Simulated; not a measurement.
# Au2Rb2Se2, a composed functional: a self-consistent calculation at fixed positions

Program: an electronic-structure code (development build), plane waves with its own PAW datasets. The cell is strained, with displaced atoms. It was generated, and needn't be a real material.

## Input

Lengths are in Å, energies in eV and positions fractional. Keys for the starting density, mixing and convergence are left out.

```yaml
crystal:
  lattice:
    - [3.434544, 4.230326, 0.045954]
    - [3.427226, -4.22437, 0.03365]
    - [-0.079157, -0.009959, -6.909676]
  atoms:
    - { symbol: Au, position: [0.999231, 0.00626, 0.9952] }
    - { symbol: Au, position: [0.013675, 0.003857, 0.498565] }
    - { symbol: Rb, position: [0.367851, 0.627436, 0.744883] }
    - { symbol: Rb, position: [0.63006, 0.368393, 0.253082] }
    - { symbol: Se, position: [0.799271, 0.208153, 0.755359] }
    - { symbol: Se, position: [0.196018, 0.790638, 0.25099] }
kpoints:
  mp_grid: { grid: [4, 4, 3], shift: [0.0, 0.5, 0.0] }
magnetization:
  spin_polarized: false
scf:
  occupations: { method: fermi_dirac }
  lower_state_search: "off"
hamiltonian:
  pseudopotentials: { kind: paw }
  xc: { exchange: r2scan, correlation: pbe }
basis:
  ecutwfc: 500
```

## Result

- Free energy: -43838.8344 eV per cell, -7306.4724 eV per atom (its zero depends on the PAW datasets)
- Energy extrapolated to zero smearing: -43838.8344 eV per cell
- Valence electrons: 88
- k-points at the start of the run: 24
- Spin: not polarised

Electrons near each atom are the smooth valence density's integral over a sphere (radii in Å: Au 1.40, Rb 1.40, Se 1.40). The spheres may overlap, only waves up to 11 Å⁻¹ are summed, and the values aren't ionic charges.

| Atom | Electrons |
|---|---|
| Au 1 | 17.91 |
| Au 2 | 17.88 |
| Rb 3 | 7.46 |
| Rb 4 | 7.46 |
| Se 5 | 15.21 |
| Se 6 | 15.20 |

Long-wave Fourier components of the smooth valence density, as the integral over the cell of the density times exp(-iG·r), in electrons:

| h k l | d, Å | Re | Im |
|---|---|---|---|
| 0 0 1 | 6.908 | 0.02 | 0.35 |
| 1 0 0 | 5.332 | 32.2 | -1.23 |
| 0 1 0 | 5.323 | 30.4 | -1.12 |
| 1 0 -1 | 4.262 | 16.6 | 1.90 |
| 0 1 -1 | 4.250 | -16.5 | -1.08 |
| 1 -1 0 | 4.227 | 6.71 | -0.49 |
| 0 1 1 | 4.184 | 17.0 | -0.48 |
| 1 0 1 | 4.181 | -15.8 | 1.89 |
| 1 -1 -1 | 3.610 | 23.3 | 1.42 |
| 1 -1 1 | 3.601 | -23.7 | 1.83 |
| 0 0 2 | 3.454 | -7.48 | 1.86 |
| 1 1 0 | 3.430 | 58.9 | -1.26 |
| 1 1 -1 | 3.101 | -1.22 | 0.60 |
| 1 1 1 | 3.045 | 1.47 | 1.13 |

This state isn't known to be the ground state.
